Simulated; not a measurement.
# Te3As10, r2SCAN: a self-consistent calculation at fixed positions

Program: an electronic-structure code (development build), plane waves with its own PAW datasets. The cell is a known structure type with other elements put in, at an estimated volume. It was generated, and needn't be a real material.

## Input

Lengths are in Å, energies in eV and positions fractional. Keys for the starting density, mixing and convergence are left out.

```yaml
crystal:
  lattice:
    - [3.960923, 0.0, 0.0]
    - [-1.980462, 3.430267, 0.0]
    - [-1.980462, 1.143422, 23.244681]
  atoms:
    - { symbol: Te, position: [0.0, 0.0, 0.0] }
    - { symbol: As, position: [0.69478, 0.30522, 0.08424] }
    - { symbol: As, position: [0.30522, 0.69478, 0.91576] }
    - { symbol: Te, position: [0.38348, 0.61652, 0.15054] }
    - { symbol: Te, position: [0.61652, 0.38348, 0.84946] }
    - { symbol: As, position: [0.07986, 0.92014, 0.23958] }
    - { symbol: As, position: [0.92014, 0.07986, 0.76042] }
    - { symbol: As, position: [0.76714, 0.23286, 0.30132] }
    - { symbol: As, position: [0.23286, 0.76714, 0.69868] }
    - { symbol: As, position: [0.46446, 0.53554, 0.39348] }
    - { symbol: As, position: [0.53554, 0.46446, 0.60652] }
    - { symbol: As, position: [0.15135, 0.84865, 0.45405] }
    - { symbol: As, position: [0.84865, 0.15135, 0.54595] }
kpoints:
  mp_grid: { grid: [5, 5, 1], shift: [0.0, 0.0, 0.5] }
magnetization:
  spin_polarized: false
scf:
  occupations: { method: fermi_dirac }
  lower_state_search: "off"
hamiltonian:
  pseudopotentials: { kind: paw }
  xc: r2scan
basis:
  ecutwfc: 500
```

## Result

- Free energy: -69628.6899 eV per cell, -5356.0531 eV per atom (its zero depends on the PAW datasets)
- Energy extrapolated to zero smearing: -69628.6492 eV per cell
- Valence electrons: 198
- k-points at the start of the run: 9
- Spin: not polarised

Electrons near each atom are the smooth valence density's integral over a sphere (radii in Å: Te 1.40, As 1.40). The spheres may overlap, only waves up to 11 Å⁻¹ are summed, and the values aren't ionic charges.

| Atom | Electrons |
|---|---|
| Te 1 | 14.06 |
| As 2 | 13.88 |
| As 3 | 13.88 |
| Te 4 | 14.10 |
| Te 5 | 14.10 |
| As 6 | 13.84 |
| As 7 | 13.84 |
| As 8 | 13.79 |
| As 9 | 13.79 |
| As 10 | 13.80 |
| As 11 | 13.80 |
| As 12 | 13.80 |
| As 13 | 13.80 |

Long-wave Fourier components of the smooth valence density, as its integral over the cell times exp(-iG·r), in electrons:

| h k l | d, Å | Re | Im |
|---|---|---|---|
| 0 0 1 | 23.245 | 0.68 | 0.00 |
| 0 0 2 | 11.622 | -1.08 | 0.00 |
| 0 0 3 | 7.748 | -2.31 | 0.00 |
| 0 0 4 | 5.811 | -1.82 | 0.00 |
| 0 0 5 | 4.649 | -4.48 | 0.00 |
| 0 0 6 | 3.874 | -24.6 | 0.00 |
| 0 1 0 | 3.426 | 0.38 | 0.00 |
| 1 0 0 | 3.426 | 0.38 | 0.00 |
| 1 -1 -1 | 3.426 | 0.35 | 0.00 |
| 0 1 1 | 3.414 | -1.01 | 0.00 |
| 1 0 -1 | 3.414 | -1.01 | 0.00 |
| 1 -1 0 | 3.414 | -1.04 | 0.00 |
| 0 1 -1 | 3.366 | 1.08 | 0.00 |
| 1 0 1 | 3.366 | 1.08 | 0.00 |

This state isn't known to be the ground state.
